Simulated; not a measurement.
# Cl2Ba3O5Co2, a composed functional: a self-consistent calculation at fixed positions

Program: an electronic-structure code (development build), plane waves with its own PAW datasets. The cell is a slab in vacuum. It was generated, and needn't be a real material.

## Input

Lengths are in Å, energies in eV and positions fractional. Keys for the starting density, mixing and convergence are left out.

```yaml
crystal:
  lattice:
    - [5.440251, 0.0, 0.0]
    - [-0.155309, 12.137685, 0.0]
    - [0.0, 0.0, 12.439246]
  atoms:
    - { symbol: Cl, position: [0.739163, 0.630827, 0.197999] }
    - { symbol: Cl, position: [0.73963, 0.418714, 0.013819] }
    - { symbol: Ba, position: [0.253979, 0.324469, 0.039825] }
    - { symbol: Ba, position: [0.256489, 0.727856, 0.173388] }
    - { symbol: Ba, position: [0.244053, 0.023902, 0.109123] }
    - { symbol: O, position: [0.741536, 0.025214, 0.106335] }
    - { symbol: O, position: [0.497383, 0.218576, 0.175922] }
    - { symbol: O, position: [0.997884, 0.218164, 0.171466] }
    - { symbol: O, position: [0.998298, 0.826325, 0.036786] }
    - { symbol: O, position: [0.49202, 0.827925, 0.038188] }
    - { symbol: Co, position: [0.75486, 0.870645, 0.144095] }
    - { symbol: Co, position: [0.752085, 0.17165, 0.072612] }
kpoints:
  mp_grid: { grid: [4, 2, 1], shift: [0.5, 0.0, 0.0] }
magnetization:
  spin_polarized: false
scf:
  occupations: { method: cold, width: 0.0525 }
  lower_state_search: "off"
hamiltonian:
  pseudopotentials: { kind: paw }
  xc: { exchange: rpbe, correlation: vwn5 }
basis:
  ecutwfc: 420
```

## Result

- Free energy: -33483.8058 eV per cell, -2790.3171 eV per atom (its zero depends on the PAW datasets)
- Energy extrapolated to zero smearing: -33483.8053 eV per cell
- Valence electrons: 108
- k-points at the start of the run: 4
- Spin: not polarised

Electrons near each atom are the smooth valence density's integral over a sphere (radii in Å: Cl 1.28, Ba 1.40, O 0.95, Co 1.39). The spheres may overlap, only waves up to 11 Å⁻¹ are summed, and the values aren't ionic charges.

| Atom | Electrons |
|---|---|
| Cl 1 | 6.23 |
| Cl 2 | 6.25 |
| Ba 3 | 7.44 |
| Ba 4 | 7.47 |
| Ba 5 | 7.39 |
| O 6 | 5.64 |
| O 7 | 5.48 |
| O 8 | 5.51 |
| O 9 | 5.48 |
| O 10 | 5.48 |
| Co 11 | 16.60 |
| Co 12 | 16.91 |

Long-wave Fourier components of the smooth valence density, as its integral over the cell times exp(-iG·r), in electrons:

| h k l | d, Å | Re | Im |
|---|---|---|---|
| 0 0 1 | 12.439 | 76.2 | -60.6 |
| 0 1 0 | 12.138 | 26.0 | -3.43 |
| 0 1 1 | 8.687 | 23.1 | -24.8 |
| 0 1 -1 | 8.687 | 16.8 | 10.4 |
| 0 0 2 | 6.220 | 15.7 | -69.1 |
| 0 2 0 | 6.069 | -23.0 | 6.73 |
| 0 1 2 | 5.535 | 2.40 | -38.0 |
| 0 1 -2 | 5.535 | 5.61 | 15.6 |
| 0 2 1 | 5.454 | -17.3 | 24.8 |
| 0 2 -1 | 5.454 | -10.7 | -4.92 |
| 1 0 0 | 5.440 | -0.63 | 27.7 |
| 1 -1 0 | 4.988 | -0.66 | 11.3 |
| 1 0 1 | 4.984 | 16.1 | 20.6 |
| 1 0 -1 | 4.984 | -16.5 | 19.8 |

This state isn't known to be the ground state.
